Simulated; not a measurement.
# Dy2Br2O4H4, a composed functional: a self-consistent calculation at fixed positions

Program: an electronic-structure code (development build), plane waves with its own PAW datasets. The cell is a known structure type with other elements put in, then strained and with its atoms displaced. It was generated, and needn't be a real material.

## Input

Lengths are in Å, energies in eV and positions fractional. Keys for the starting density, mixing and convergence are left out.

```yaml
crystal:
  lattice:
    - [6.362863, 0.119401, -0.040374]
    - [0.07028, 3.940057, 0.119754]
    - [-2.144528, 0.167188, 6.434229]
  atoms:
    - { symbol: Dy, position: [0.280075, 0.236202, 0.120774] }
    - { symbol: Dy, position: [0.710327, 0.775153, 0.876592] }
    - { symbol: Br, position: [0.219271, 0.782016, 0.419266] }
    - { symbol: Br, position: [0.758979, 0.261022, 0.579326] }
    - { symbol: O, position: [0.095065, 0.745875, 0.898003] }
    - { symbol: O, position: [0.892728, 0.248598, 0.08752] }
    - { symbol: H, position: [0.108768, 0.743194, 0.781097] }
    - { symbol: H, position: [0.873014, 0.240246, 0.22339] }
    - { symbol: O, position: [0.57552, 0.755875, 0.170379] }
    - { symbol: O, position: [0.439287, 0.245686, 0.817282] }
    - { symbol: H, position: [0.673322, 0.729901, 0.300287] }
    - { symbol: H, position: [0.325828, 0.251513, 0.69282] }
kpoints:
  mp_grid: { grid: [3, 5, 3], shift: [0.5, 0.0, 0.0] }
magnetization:
  spin_polarized: false
scf:
  occupations: { method: gaussian, width: 0.0561 }
  lower_state_search: "off"
hamiltonian:
  pseudopotentials: { kind: paw }
  xc: { exchange: pbe, correlation: pbe }
basis:
  ecutwfc: 420
```

## Result

- Free energy: -29112.1668 eV per cell, -2426.0139 eV per atom (its zero depends on the PAW datasets)
- Energy extrapolated to zero smearing: -29112.1236 eV per cell
- Valence electrons: 82
- k-points at the start of the run: 23
- Spin: not polarised

Electrons near each atom are the smooth valence density's integral over a sphere (radii in Å: Dy 1.40, Br 1.40, O 0.95, H 0.66). The spheres may overlap, only waves up to 11 Å⁻¹ are summed, and the values aren't ionic charges.

| Atom | Electrons |
|---|---|
| Dy 1 | 17.66 |
| Dy 2 | 17.71 |
| Br 3 | 6.13 |
| Br 4 | 6.13 |
| O 5 | 5.98 |
| O 6 | 5.83 |
| H 7 | 1.52 |
| H 8 | 1.05 |
| O 9 | 5.87 |
| O 10 | 5.85 |
| H 11 | 1.26 |
| H 12 | 1.20 |

Long-wave Fourier components of the smooth valence density, as its integral over the cell times exp(-iG·r), in electrons:

| h k l | d, Å | Re | Im |
|---|---|---|---|
| 0 0 1 | 6.411 | 29.3 | 0.79 |
| 1 0 0 | 6.017 | -6.83 | 0.78 |
| 1 0 -1 | 5.333 | 14.5 | 1.30 |
| 0 1 0 | 3.932 | 4.34 | -0.17 |
| 1 0 1 | 3.814 | -17.0 | -0.34 |
| 0 1 1 | 3.450 | -10.1 | 0.07 |
| 1 1 0 | 3.377 | -18.9 | 0.26 |
| 1 0 -2 | 3.309 | 20.3 | -0.26 |
| 0 1 -1 | 3.262 | 14.0 | -0.11 |
| 1 -1 0 | 3.212 | 16.7 | -0.02 |
| 0 0 2 | 3.206 | 0.31 | -0.07 |
| 1 -1 -1 | 3.171 | 12.9 | 3.31 |
| 1 1 -1 | 3.159 | -9.83 | 0.42 |
| 2 0 -1 | 3.143 | -12.3 | -1.94 |

This state isn't known to be the ground state.
